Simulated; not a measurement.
# Ge2Pd2Au2, PBEsol with spin-orbit coupling: a self-consistent calculation at fixed positions

Program: an electronic-structure code (development build), plane waves with its own PAW datasets. The cell is a known structure type with other elements put in, at an estimated volume. It was generated, and needn't be a real material.

## Input

Lengths are in Å, energies in eV and positions fractional. Keys for the starting density, mixing and convergence are left out.

```yaml
crystal:
  lattice:
    - [3.98225016, 0.0, 0.0]
    - [-1.99112508, 3.44873321, 0.0]
    - [0.0, 0.0, 7.00794331]
  atoms:
    - { symbol: Ge, position: [0.3333, 0.6667, 0.775] }
    - { symbol: Ge, position: [0.6666, 0.3333, 0.275] }
    - { symbol: Pd, position: [0.0, 0.0, 0.0], spin: 1, spin_axis: [0.0, 0.0, 1.0] }
    - { symbol: Pd, position: [0.0, 0.0, 0.5], spin: 1, spin_axis: [0.0, 0.0, 1.0] }
    - { symbol: Au, position: [0.3333, 0.6667, 0.234] }
    - { symbol: Au, position: [0.6666, 0.3333, 0.734] }
kpoints:
  mp_grid: { grid: [5, 5, 3], shift: [0.0, 0.0, 0.0] }
magnetization:
  noncollinear: true
  spin_orbit: true
scf:
  occupations: { method: gaussian, width: 0.0422 }
hamiltonian:
  pseudopotentials: { kind: paw_fr }
  xc: pbesol
basis:
  ecutwfc: 420
```

## Result

- Free energy: -48411.7094 eV per cell, -8068.6182 eV per atom (its zero depends on the PAW datasets)
- Energy extrapolated to zero smearing: -48411.7077 eV per cell
- Valence electrons: 102
- k-points at the start of the run: 40
- Spin: spinor wavefunctions, with every site's spin moment under 0.01 μB

Electrons near each atom are the smooth valence density's integral over a sphere (radii in Å: Ge 1.40, Pd 1.40, Au 1.40). The spheres may overlap, only waves up to 11 Å⁻¹ are summed, and the values aren't ionic charges.

| Atom | Electrons |
|---|---|
| Ge 1 | 13.48 |
| Ge 2 | 13.48 |
| Pd 3 | 17.24 |
| Pd 4 | 17.24 |
| Au 5 | 18.29 |
| Au 6 | 18.29 |

Long-wave Fourier components of the smooth valence density, as its integral over the cell times exp(-iG·r), in electrons:

| h k l | d, Å | Re | Im |
|---|---|---|---|
| 0 0 2 | 3.504 | -19.6 | 1.22 |
| 0 1 0 | 3.449 | 2.32 | 0.00 |
| 1 0 0 | 3.449 | 2.31 | -0.01 |
| 1 -1 0 | 3.449 | 2.31 | -0.01 |
| 0 1 1 | 3.094 | 3.88 | 4.71 |
| 0 1 -1 | 3.094 | -3.88 | 4.71 |
| 1 0 1 | 3.094 | -3.88 | -4.71 |
| 1 0 -1 | 3.094 | 3.88 | -4.71 |
| 1 -1 1 | 3.094 | 3.88 | 4.71 |
| 1 -1 -1 | 3.094 | -3.88 | 4.71 |
| 0 1 2 | 2.458 | 36.6 | -0.75 |
| 0 1 -2 | 2.458 | 36.6 | 0.75 |
| 1 0 2 | 2.458 | 36.6 | -0.75 |
| 1 0 -2 | 2.458 | 36.6 | 0.76 |

This state isn't known to be the ground state.
